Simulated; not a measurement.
# Ba15O16, PBE +U: a self-consistent calculation at fixed positions

Program: an electronic-structure code (development build), plane waves with its own PAW datasets. The cell is a crystal's, with a point defect. It was generated, and needn't be a real material.

## Input

Lengths are in Å, energies in eV and positions fractional. Keys for the starting density, mixing and convergence are left out.

```yaml
crystal:
  lattice:
    - [-5.57313323, 5.57313323, 5.57313323]
    - [5.57313323, -5.57313323, 5.57313323]
    - [5.57313323, 5.57313323, -5.57313323]
  atoms:
    - { symbol: Ba, position: [0.005583057, 0.255583057, 0.75] }
    - { symbol: Ba, position: [0.0, 0.5, 0.5] }
    - { symbol: Ba, position: [0.0, 0.75, 0.25] }
    - { symbol: Ba, position: [0.25, 0.0, 0.75] }
    - { symbol: Ba, position: [0.25, 0.25, 0.5] }
    - { symbol: Ba, position: [0.25, 0.5, 0.25] }
    - { symbol: Ba, position: [0.25, 0.75, 0.0] }
    - { symbol: Ba, position: [0.494416943, 0.0, 0.494416943] }
    - { symbol: Ba, position: [0.5, 0.25, 0.25] }
    - { symbol: Ba, position: [0.5, 0.5, 0.0] }
    - { symbol: Ba, position: [0.494416943, 0.744416943, 0.75] }
    - { symbol: Ba, position: [0.75, 0.0, 0.25] }
    - { symbol: Ba, position: [0.75, 0.255583057, 0.005583057] }
    - { symbol: Ba, position: [0.75, 0.5, 0.75] }
    - { symbol: Ba, position: [0.75, 0.744416943, 0.494416943] }
    - { symbol: O, position: [0.5, 0.5, 0.5] }
    - { symbol: O, position: [0.5, 0.75, 0.25] }
    - { symbol: O, position: [0.5, 0.0, 0.0] }
    - { symbol: O, position: [0.5, 0.25, 0.75] }
    - { symbol: O, position: [0.75, 0.5, 0.25] }
    - { symbol: O, position: [0.75, 0.75, 0.0] }
    - { symbol: O, position: [0.75, 0.0, 0.75], spin: 1.0 }
    - { symbol: O, position: [0.75, 0.25, 0.5] }
    - { symbol: O, position: [0.0, 0.5, 0.0] }
    - { symbol: O, position: [0.0, 0.75, 0.75] }
    - { symbol: O, position: [0.0, 0.0, 0.5] }
    - { symbol: O, position: [0.0, 0.25, 0.25] }
    - { symbol: O, position: [0.25, 0.5, 0.75] }
    - { symbol: O, position: [0.25, 0.75, 0.5] }
    - { symbol: O, position: [0.25, 0.0, 0.25] }
    - { symbol: O, position: [0.25, 0.25, 0.0] }
kpoints:
  mp_grid: { grid: [3, 3, 3], shift: [0.0, 0.0, 0.0] }
magnetization:
  spin_polarized: true
scf:
  occupations: { method: fermi_dirac, width: 0.0264 }
hamiltonian:
  pseudopotentials: { kind: paw }
  xc: pbe
  hubbard:
    projectors: all-electron-ortho-atomic
    sites: [{ species: O, l: p, u_eff: 6.91 }]
basis:
  ecutwfc: 420
total_charge: -1
```

## Result

- Free energy: -98322.5947 eV per cell, -3171.6966 eV per atom (its zero depends on the PAW datasets)
- Energy extrapolated to zero smearing: -98322.5947 eV per cell
- Valence electrons: 247
- k-points at the start of the run: 6
- Spin: collinear

Electrons near each atom are the smooth valence density's integral over a sphere (radii in Å: Ba 1.40, O 0.95). The spheres may overlap, only waves up to 11 Å⁻¹ are summed, and the values aren't ionic charges. The spin moments are the program's own, from other spheres that don't overlap.

| Atom | Electrons | Spin moment, μB |
|---|---|---|
| Ba 1 | 7.38 | 0.00 |
| Ba 2 | 7.40 | 0.00 |
| Ba 3 | 7.38 | 0.00 |
| Ba 4 | 7.39 | 0.00 |
| Ba 5 | 7.38 | 0.00 |
| Ba 6 | 7.39 | 0.00 |
| Ba 7 | 7.38 | 0.00 |
| Ba 8 | 7.39 | 0.01 |
| Ba 9 | 7.38 | 0.00 |
| Ba 10 | 7.40 | 0.00 |
| Ba 11 | 7.38 | 0.00 |
| Ba 12 | 7.39 | 0.00 |
| Ba 13 | 7.38 | 0.00 |
| Ba 14 | 7.39 | 0.00 |
| Ba 15 | 7.38 | 0.00 |
| O 16 | 5.68 | 0.00 |
| O 17 | 5.68 | 0.00 |
| O 18 | 5.68 | 0.00 |
| O 19 | 5.68 | 0.00 |
| O 20 | 5.69 | 0.00 |
| O 21 | 5.64 | 0.00 |
| O 22 | 5.43 | 0.92 |
| O 23 | 5.68 | 0.00 |
| O 24 | 5.68 | 0.00 |
| O 25 | 5.64 | 0.00 |
| O 26 | 5.68 | 0.00 |
| O 27 | 5.64 | 0.00 |
| O 28 | 5.69 | 0.00 |
| O 29 | 5.68 | 0.00 |
| O 30 | 5.64 | 0.01 |
| O 31 | 5.64 | 0.00 |

Long-wave Fourier components of the smooth valence density, as its integral over the cell times exp(-iG·r), in electrons:

| h k l | d, Å | Re | Im |
|---|---|---|---|
| 1 0 0 | 7.882 | -7.94 | -1.18 |
| 0 0 1 | 7.882 | -7.94 | -1.18 |
| 0 1 0 | 7.882 | -9.44 | 0.00 |
| 0 1 -1 | 7.882 | -7.94 | 1.18 |
| 1 0 -1 | 7.882 | -9.44 | 0.00 |
| 1 -1 0 | 7.882 | -7.94 | -1.18 |
| 1 1 -1 | 5.573 | -7.13 | 0.00 |
| 1 -1 1 | 5.573 | -6.26 | 0.47 |
| 1 -1 -1 | 5.573 | -7.13 | 0.00 |
| 0 1 1 | 4.550 | -5.86 | -0.95 |
| 0 1 -2 | 4.550 | -4.78 | -0.39 |
| 0 2 -1 | 4.550 | -5.86 | 0.95 |
| 1 0 1 | 4.550 | -4.78 | 0.39 |
| 1 1 0 | 4.550 | -5.86 | -0.95 |

This state isn't known to be the ground state.
